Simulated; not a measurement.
# Cd2Cu2F8, r2SCAN: a self-consistent calculation at fixed positions

Program: an electronic-structure code (development build), plane waves with its own PAW datasets. The cell is a slab in vacuum. It was generated, and needn't be a real material.

## Input

Lengths are in Å, energies in eV and positions fractional. Keys for the starting density, mixing and convergence are left out.

```yaml
crystal:
  lattice:
    - [5.29174, 0.0, 0.0]
    - [2.68179, 5.719911, 0.0]
    - [0.0, 0.0, 20.92015303]
  atoms:
    - { symbol: Cd, position: [0.256716, 0.520687, 0.40796334] }
    - { symbol: Cd, position: [0.569502, 0.736449, 0.51746975] }
    - { symbol: Cu, position: [0.942258, 0.138615, 0.46735228] }
    - { symbol: Cu, position: [0.320997, 0.376841, 0.57899038] }
    - { symbol: F, position: [0.155888, 0.056588, 0.53400012] }
    - { symbol: F, position: [0.411692, 0.839712, 0.4386196] }
    - { symbol: F, position: [0.857407, 0.906703, 0.45123621] }
    - { symbol: F, position: [0.639695, 0.097114, 0.57627918] }
    - { symbol: F, position: [0.442194, 0.481156, 0.51515172] }
    - { symbol: F, position: [0.689475, 0.252565, 0.40630678] }
    - { symbol: F, position: [0.020299, 0.643016, 0.59369322] }
    - { symbol: F, position: [0.986849, 0.437876, 0.4794214] }
kpoints:
  mp_grid: { grid: [4, 3, 1], shift: [0.0, 0.5, 0.0] }
magnetization:
  spin_polarized: false
scf:
  occupations: { method: fermi_dirac, width: 0.0314 }
  lower_state_search: "off"
hamiltonian:
  pseudopotentials: { kind: paw }
  xc: r2scan
efield:
  axis: 3
  dipole_correction: true
basis:
  ecutwfc: 500
```

## Result

- Free energy: -36271.7345 eV per cell, -3022.6445 eV per atom (its zero depends on the PAW datasets)
- Energy extrapolated to zero smearing: -36271.7123 eV per cell
- Valence electrons: 134
- k-points at the start of the run: 7
- Spin: not polarised

Electrons near each atom are the smooth valence density's integral over a sphere (radii in Å: Cd 1.40, Cu 1.40, F 0.96). The spheres may overlap, only waves up to 11 Å⁻¹ are summed, and the values aren't ionic charges.

| Atom | Electrons |
|---|---|
| Cd 1 | 18.40 |
| Cd 2 | 18.99 |
| Cu 3 | 19.98 |
| Cu 4 | 19.44 |
| F 5 | 6.77 |
| F 6 | 6.80 |
| F 7 | 6.74 |
| F 8 | 6.67 |
| F 9 | 6.85 |
| F 10 | 6.75 |
| F 11 | 6.70 |
| F 12 | 6.71 |

Long-wave Fourier components of the smooth valence density, as its integral over the cell times exp(-iG·r), in electrons:

| h k l | d, Å | Re | Im |
|---|---|---|---|
| 0 0 1 | 20.920 | -123 | -3.68 |
| 0 0 2 | 10.460 | 93.0 | 5.93 |
| 0 0 3 | 6.973 | -53.5 | -6.12 |
| 0 1 0 | 5.720 | -15.9 | -7.07 |
| 0 1 1 | 5.517 | 13.2 | 5.53 |
| 0 1 -1 | 5.517 | 11.3 | 5.84 |
| 0 0 4 | 5.230 | 15.6 | 4.69 |
| 0 1 2 | 5.019 | -4.68 | -0.50 |
| 0 1 -2 | 5.019 | -1.17 | -3.36 |
| 1 1 0 | 4.814 | 10.5 | 16.5 |
| 1 0 0 | 4.791 | -4.90 | -13.8 |
| 1 1 1 | 4.692 | -13.1 | -22.0 |
| 1 1 -1 | 4.692 | -6.66 | 1.24 |
| 1 0 1 | 4.670 | 5.93 | 6.29 |

This state isn't known to be the ground state.
